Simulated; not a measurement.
# H4Ca7N4, PBE: a self-consistent calculation at fixed positions

Program: an electronic-structure code (development build), plane waves with its own PAW datasets. The cell is a crystal's, with a point defect. It was generated, and needn't be a real material.

## Input

Lengths are in Å, energies in eV and positions fractional. Keys for the starting density, mixing and convergence are left out.

```yaml
crystal:
  lattice:
    - [-0.022659, 4.944645, 4.914333]
    - [4.961596, -0.036677, 4.928351]
    - [4.947626, 4.944693, -0.022707]
  atoms:
    - { symbol: H, position: [0.022904, 0.009654, 0.998604] }
    - { symbol: H, position: [0.485292, 0.999378, 0.015684] }
    - { symbol: H, position: [0.020157, 0.992594, 0.482146] }
    - { symbol: H, position: [0.996675, 0.467691, 0.039006] }
    - { symbol: Ca, position: [0.278168, 0.224849, 0.239038] }
    - { symbol: Ca, position: [0.230793, 0.728846, 0.773379] }
    - { symbol: Ca, position: [0.749811, 0.239466, 0.745959] }
    - { symbol: Ca, position: [0.776251, 0.247044, 0.232316] }
    - { symbol: Ca, position: [0.730293, 0.755361, 0.740102] }
    - { symbol: Ca, position: [0.268908, 0.732228, 0.225146] }
    - { symbol: Ca, position: [0.781471, 0.753314, 0.22671] }
    - { symbol: "N", position: [0.488638, 0.510227, 0.484573] }
    - { symbol: "N", position: [0.980108, 0.507481, 0.514518] }
    - { symbol: "N", position: [0.5036, 0.501773, 0.010435] }
    - { symbol: "N", position: [0.501982, 0.029038, 0.465732] }
kpoints:
  mp_grid: { grid: [3, 3, 3], shift: [0.0, 0.0, 0.0] }
magnetization:
  spin_polarized: false
scf:
  occupations: { method: fermi_dirac }
  lower_state_search: "off"
hamiltonian:
  pseudopotentials: { kind: paw }
  xc: pbe
basis:
  ecutwfc: 420
```

## Result

- Free energy: -14322.3304 eV per cell, -954.8220 eV per atom (its zero depends on the PAW datasets)
- Energy extrapolated to zero smearing: -14322.1919 eV per cell
- Valence electrons: 94
- k-points at the start of the run: 14
- Spin: not polarised

Electrons near each atom are the smooth valence density's integral over a sphere (radii in Å: H 0.66, Ca 1.40, N 1.02). The spheres may overlap, only waves up to 11 Å⁻¹ are summed, and the values aren't ionic charges.

| Atom | Electrons |
|---|---|
| H 1 | 0.64 |
| H 2 | 0.65 |
| H 3 | 0.65 |
| H 4 | 0.66 |
| Ca 5 | 8.64 |
| Ca 6 | 8.49 |
| Ca 7 | 8.51 |
| Ca 8 | 8.58 |
| Ca 9 | 8.61 |
| Ca 10 | 8.70 |
| Ca 11 | 8.57 |
| N 12 | 4.53 |
| N 13 | 4.57 |
| N 14 | 4.73 |
| N 15 | 4.58 |

Long-wave Fourier components of the smooth valence density, as the integral over the cell of the density times exp(-iG·r), in electrons:

| h k l | d, Å | Re | Im |
|---|---|---|---|
| 0 1 0 | 5.745 | -7.40 | 7.59 |
| 0 0 1 | 5.724 | -3.14 | -9.85 |
| 1 0 0 | 5.723 | -7.32 | 8.07 |
| 1 1 1 | 5.689 | 8.50 | 6.96 |
| 0 1 1 | 4.966 | -7.79 | 0.28 |
| 1 0 1 | 4.963 | -7.73 | -0.51 |
| 1 1 0 | 4.933 | 7.55 | 2.16 |
| 1 -1 0 | 3.523 | -6.60 | -0.09 |
| 0 1 -1 | 3.512 | 6.18 | 2.78 |
| 1 0 -1 | 3.503 | 6.51 | -2.68 |
| 1 1 2 | 3.497 | -5.94 | -0.39 |
| 1 2 1 | 3.496 | 6.13 | 3.96 |
| 2 1 1 | 3.486 | 5.93 | 3.45 |
| 1 -1 1 | 3.003 | 2.19 | -4.50 |

This state isn't known to be the ground state.
